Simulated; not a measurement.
# Li8Pt4Ge4Co4Br8, a composed functional: a self-consistent calculation at fixed positions

Program: an electronic-structure code (development build), plane waves with its own PAW datasets. The cell is a stack of two films. It was generated, and needn't be a real material.

## Input

Lengths are in Å, energies in eV and positions fractional. Keys for the starting density, mixing and convergence are left out.

```yaml
crystal:
  lattice:
    - [4.015417, -0.01232, 0.000134]
    - [-1.100762, 6.660263, 0.014934]
    - [0.000683, 0.045789, 20.623757]
  atoms:
    - { symbol: Li, position: [0.076583, 0.128183, 0.037596] }
    - { symbol: Li, position: [0.794363, 0.588561, 0.139646] }
    - { symbol: Li, position: [0.542845, 0.052598, 0.242609] }
    - { symbol: Li, position: [0.246645, 0.495241, 0.355954] }
    - { symbol: Li, position: [0.257895, 0.491048, 0.061375] }
    - { symbol: Li, position: [0.009747, 0.956244, 0.168227] }
    - { symbol: Li, position: [0.650954, 0.390009, 0.273194] }
    - { symbol: Li, position: [0.45682, 0.87522, 0.382316] }
    - { symbol: Pt, position: [0.462066, 0.861515, 0.087511] }
    - { symbol: Pt, position: [0.169182, 0.30984, 0.200809] }
    - { symbol: Pt, position: [0.914589, 0.760667, 0.302206] }
    - { symbol: Pt, position: [0.632829, 0.222922, 0.405772] }
    - { symbol: Ge, position: [0.869829, 0.783502, 0.012657] }
    - { symbol: Ge, position: [0.61591, 0.217502, 0.118748] }
    - { symbol: Ge, position: [0.368007, 0.683509, 0.224353] }
    - { symbol: Ge, position: [0.089315, 0.147822, 0.325848] }
    - { symbol: Co, position: [0.652329, 0.317182, 0.50774] }
    - { symbol: Co, position: [0.132033, 0.324866, 0.646031] }
    - { symbol: Co, position: [0.630918, 0.313515, 0.780657] }
    - { symbol: Co, position: [0.12186, 0.318809, 0.920991] }
    - { symbol: Br, position: [0.163761, 0.546037, 0.558019] }
    - { symbol: Br, position: [0.631586, 0.565045, 0.699605] }
    - { symbol: Br, position: [0.11959, 0.558341, 0.830944] }
    - { symbol: Br, position: [0.611084, 0.570766, 0.969551] }
    - { symbol: Br, position: [0.120874, 0.050264, 0.467314] }
    - { symbol: Br, position: [0.633973, 0.063038, 0.59984] }
    - { symbol: Br, position: [0.147394, 0.077143, 0.739011] }
    - { symbol: Br, position: [0.632312, 0.053335, 0.874173] }
kpoints:
  mp_grid: { grid: [5, 3, 1], shift: [0.0, 0.5, 0.0] }
magnetization:
  spin_polarized: false
scf:
  occupations: { method: fermi_dirac }
  lower_state_search: "off"
hamiltonian:
  pseudopotentials: { kind: paw }
  xc: { exchange: r2scan, correlation: pbe }
basis:
  ecutwfc: 500
```

## Result

- Free energy: -111852.2184 eV per cell, -3994.7221 eV per atom (its zero depends on the PAW datasets)
- Energy extrapolated to zero smearing: -111851.8284 eV per cell
- Valence electrons: 276
- k-points at the start of the run: 8
- Spin: not polarised

Electrons near each atom are the smooth valence density's integral over a sphere (radii in Å: Li 1.40, Pt 1.40, Ge 1.40, Co 1.39, Br 1.40). The spheres may overlap, only waves up to 11 Å⁻¹ are summed, and the values aren't ionic charges.

| Atom | Electrons |
|---|---|
| Li 1 | 2.83 |
| Li 2 | 2.88 |
| Li 3 | 2.94 |
| Li 4 | 2.76 |
| Li 5 | 2.92 |
| Li 6 | 3.00 |
| Li 7 | 3.10 |
| Li 8 | 2.89 |
| Pt 9 | 17.11 |
| Pt 10 | 17.04 |
| Pt 11 | 17.00 |
| Pt 12 | 17.20 |
| Ge 13 | 13.81 |
| Ge 14 | 13.02 |
| Ge 15 | 12.97 |
| Ge 16 | 12.97 |
| Co 17 | 16.48 |
| Co 18 | 16.15 |
| Co 19 | 16.19 |
| Co 20 | 16.11 |
| Br 21 | 6.14 |
| Br 22 | 6.12 |
| Br 23 | 6.13 |
| Br 24 | 6.81 |
| Br 25 | 6.20 |
| Br 26 | 6.10 |
| Br 27 | 6.11 |
| Br 28 | 6.07 |

Long-wave Fourier components of the smooth valence density, as its integral over the cell times exp(-iG·r), in electrons:

| h k l | d, Å | Re | Im |
|---|---|---|---|
| 0 0 1 | 20.624 | 9.14 | -36.9 |
| 0 0 2 | 10.312 | -13.6 | -5.84 |
| 0 0 3 | 6.875 | 3.27 | -0.59 |
| 0 1 0 | 6.657 | -11.0 | -59.2 |
| 0 1 1 | 6.343 | 27.3 | 10.5 |
| 0 1 -1 | 6.327 | -24.6 | 54.9 |
| 0 1 2 | 5.604 | 19.5 | 4.58 |
| 0 1 -2 | 5.581 | -1.28 | -2.14 |
| 0 0 4 | 5.156 | 1.38 | -6.21 |
| 0 1 3 | 4.793 | 2.60 | 4.68 |
| 0 1 -3 | 4.771 | 16.8 | 56.2 |
| 0 0 5 | 4.125 | -8.44 | 2.13 |
| 0 1 4 | 4.085 | 17.1 | 7.42 |
| 0 1 -4 | 4.067 | -50.1 | 42.1 |

This state isn't known to be the ground state.
